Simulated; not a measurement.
# Lu2Co2O3Se2, PBEsol: a self-consistent calculation at fixed positions

Program: an electronic-structure code (development build), plane waves with its own PAW datasets. The cell is a known structure type with other elements put in, then strained and with its atoms displaced. It was generated, and needn't be a real material.

## Input

Lengths are in Å, energies in eV and positions fractional. Keys for the starting density, mixing and convergence are left out.

```yaml
crystal:
  lattice:
    - [0.021699, 4.239195, -0.061627]
    - [3.799081, 0.021699, -0.011141]
    - [1.935607, 2.269941, -8.855042]
  atoms:
    - { symbol: Lu, position: [0.652995, 0.722534, 0.657443] }
    - { symbol: Lu, position: [0.359633, 0.293443, 0.370904] }
    - { symbol: Co, position: [0.016112, 0.52182, 0.011056] }
    - { symbol: Co, position: [0.486057, 0.007473, 0.995675] }
    - { symbol: O, position: [0.260287, 0.689569, 0.51461] }
    - { symbol: O, position: [0.744235, 0.202132, 0.505518] }
    - { symbol: O, position: [0.478304, 0.480751, 0.005674] }
    - { symbol: Se, position: [0.081257, 0.053642, 0.813874] }
    - { symbol: Se, position: [0.916074, 0.927845, 0.187851] }
kpoints:
  mp_grid: { grid: [5, 5, 2], shift: [0.0, 0.0, 0.5] }
magnetization:
  spin_polarized: false
scf:
  occupations: { method: fermi_dirac }
  lower_state_search: "off"
hamiltonian:
  pseudopotentials: { kind: paw }
  xc: pbesol
basis:
  ecutwfc: 420
```

## Result

- Free energy: -51946.3195 eV per cell, -5771.8133 eV per atom (its zero depends on the PAW datasets)
- Energy extrapolated to zero smearing: -51946.2068 eV per cell
- Valence electrons: 134
- k-points at the start of the run: 25
- Spin: not polarised

Electrons near each atom are the smooth valence density's integral over a sphere (radii in Å: Lu 1.40, Co 1.39, O 0.95, Se 1.40). The spheres may overlap, only waves up to 11 Å⁻¹ are summed, and the values aren't ionic charges.

| Atom | Electrons |
|---|---|
| Lu 1 | 22.88 |
| Lu 2 | 22.80 |
| Co 3 | 16.81 |
| Co 4 | 16.97 |
| O 5 | 5.61 |
| O 6 | 5.66 |
| O 7 | 5.63 |
| Se 8 | 15.10 |
| Se 9 | 15.10 |

Long-wave Fourier components of the smooth valence density, as its integral over the cell times exp(-iG·r), in electrons:

| h k l | d, Å | Re | Im |
|---|---|---|---|
| 0 0 1 | 8.816 | 9.17 | 2.40 |
| 0 0 2 | 4.408 | 17.2 | -1.13 |
| 1 0 1 | 4.149 | 6.26 | -3.33 |
| 1 0 0 | 4.092 | -7.32 | -2.23 |
| 0 1 1 | 3.718 | -10.8 | 6.39 |
| 0 1 0 | 3.709 | 9.10 | 2.32 |
| 1 0 2 | 3.488 | 20.9 | -12.6 |
| 1 0 -1 | 3.389 | 29.2 | -0.25 |
| 0 1 2 | 3.199 | 22.1 | -4.99 |
| 0 1 -1 | 3.182 | 28.0 | 0.68 |
| 0 0 3 | 2.938 | 29.6 | -8.16 |
| 1 1 1 | 2.844 | 24.8 | -3.13 |
| 1 -1 0 | 2.814 | 22.5 | 0.26 |
| 1 0 3 | 2.752 | -51.3 | 2.83 |

This state isn't known to be the ground state.
